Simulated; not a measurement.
# OH2, r2SCAN: a self-consistent calculation at fixed positions

Program: an electronic-structure code (development build), plane waves with its own PAW datasets. The system is an isolated atom, molecule or cluster in a periodic box.

## Input

Lengths are in Å, energies in eV and positions fractional. Keys for the starting density, mixing and convergence are left out.

```yaml
crystal:
  lattice:
    - [12.291184, 0.0, 0.0]
    - [0.0, 13.155553, 0.0]
    - [0.0, 0.0, 12.198583]
  atoms:
    - { symbol: O, position: [0.476051689, 0.497213787, 0.518901879] }
    - { symbol: H, position: [0.523948311, 0.555226693, 0.520334515] }
    - { symbol: H, position: [0.51248676, 0.444773307, 0.479665485] }
kpoints:
  mp_grid: { grid: [1, 1, 1], shift: [0.0, 0.0, 0.0] }
magnetization:
  spin_polarized: false
scf:
  occupations: { method: fermi_dirac }
  lower_state_search: "off"
hamiltonian:
  pseudopotentials: { kind: paw }
  xc: r2scan
basis:
  ecutwfc: 500
```

## Result

- Free energy: -600.3624 eV per cell, -200.1208 eV per atom (its zero depends on the PAW datasets)
- Energy extrapolated to zero smearing: -600.3624 eV per cell
- Valence electrons: 8
- k-points at the start of the run: 1
- Spin: not polarised

Electrons near each atom are the smooth valence density's integral over a sphere (radii in Å: O 0.95, H 0.66). The spheres may overlap, only waves up to 11 Å⁻¹ are summed, and the values aren't ionic charges.

| Atom | Electrons |
|---|---|
| O 1 | 6.00 |
| H 2 | 1.06 |
| H 3 | 1.09 |

Long-wave Fourier components of the smooth valence density, as its integral over the cell times exp(-iG·r), in electrons:

| h k l | d, Å | Re | Im |
|---|---|---|---|
| 0 1 0 | 13.156 | -7.77 | -0.11 |
| 1 0 0 | 12.291 | -7.72 | -0.82 |
| 0 0 1 | 12.199 | -7.74 | 0.77 |
| 1 1 0 | 8.981 | 7.48 | 0.93 |
| 1 -1 0 | 8.981 | 7.53 | 0.70 |
| 0 1 1 | 8.945 | 7.50 | -0.65 |
| 0 1 -1 | 8.945 | 7.55 | 0.86 |
| 1 0 1 | 8.658 | 7.58 | 0.06 |
| 1 0 -1 | 8.658 | 7.38 | 1.54 |
| 1 1 1 | 7.232 | -7.32 | -0.18 |
| 1 1 -1 | 7.232 | -7.17 | -1.62 |
| 1 -1 1 | 7.232 | -7.41 | 0.05 |
| 1 -1 -1 | 7.232 | -7.18 | -1.42 |
| 0 2 0 | 6.578 | 7.14 | 0.21 |

This state isn't known to be the ground state.
